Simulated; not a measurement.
# KRh2P2, r2SCANh: a self-consistent calculation at fixed positions

Program: an electronic-structure code (development build), plane waves with its own PAW datasets. The cell is strained, with displaced atoms. It was generated, and needn't be a real material.

## Input

Lengths are in Å, energies in eV and positions fractional. Keys for the starting density, mixing and convergence are left out.

```yaml
crystal:
  lattice:
    - [0.036965, 3.713075, 0.016412]
    - [3.732692, 0.036965, -0.027193]
    - [1.930288, 1.847584, -6.423699]
  atoms:
    - { symbol: K, position: [0.038156, 0.008693, 0.990111], spin: 0.0 }
    - { symbol: Rh, position: [0.746148, 0.256915, 0.507825], spin: 1.0 }
    - { symbol: Rh, position: [0.276243, 0.761142, 0.494997], spin: 1.0 }
    - { symbol: P, position: [0.37444, 0.36926, 0.301737], spin: 0.0 }
    - { symbol: P, position: [0.641821, 0.648757, 0.705099], spin: 0.0 }
kpoints:
  mp_grid: { grid: [3, 3, 2], shift: [0, 0, 0] }
magnetization:
  spin_polarized: true
scf:
  occupations: { method: fermi_dirac, width: 0.0598 }
hamiltonian:
  pseudopotentials: { kind: paw }
  xc: r2scanh
basis:
  ecutwfc: 500
```

## Result

The hybrid ran on the mesh above. Its free energy and density were then corrected to a 5×5×3 mesh, by adding the change that an r2SCAN run showed between the two meshes.

- Free energy: -15893.5804 eV per cell, -3178.7161 eV per atom (its zero depends on the PAW datasets)
- Valence electrons: 53
- k-points at the start of the run: 10
- Spin: collinear, with every site's spin moment under 0.01 μB

Electrons near each atom are the smooth valence density's integral over a sphere (radii in Å: K 1.40, Rh 1.40, P 1.39). The spheres may overlap, only waves up to 11 Å⁻¹ are summed, and the values aren't ionic charges.

| Atom | Electrons |
|---|---|
| K 1 | 7.89 |
| Rh 2 | 17.02 |
| Rh 3 | 17.02 |
| P 4 | 5.30 |
| P 5 | 5.27 |

Long-wave Fourier components of the smooth valence density, as its integral over the cell times exp(-iG·r), in electrons:

| h k l | d, Å | Re | Im |
|---|---|---|---|
| 0 0 1 | 6.418 | -25.2 | 0.80 |
| 0 1 1 | 3.598 | 3.80 | 0.21 |
| 1 0 0 | 3.575 | 0.02 | -1.05 |
| 0 1 0 | 3.570 | 2.97 | -0.15 |
| 1 0 1 | 3.558 | 4.52 | -0.95 |
| 0 0 2 | 3.209 | 24.3 | 0.41 |
| 0 1 2 | 2.833 | 6.28 | 0.14 |
| 1 0 -1 | 2.816 | 9.96 | -1.65 |
| 0 1 -1 | 2.792 | 6.26 | -0.58 |
| 1 0 2 | 2.792 | 7.18 | -0.78 |
| 1 1 1 | 2.659 | -12.0 | 1.23 |
| 1 -1 0 | 2.606 | -11.9 | -0.53 |
| 1 1 2 | 2.460 | 20.6 | -3.11 |
| 1 1 0 | 2.453 | 21.0 | -3.37 |

This state isn't known to be the ground state.
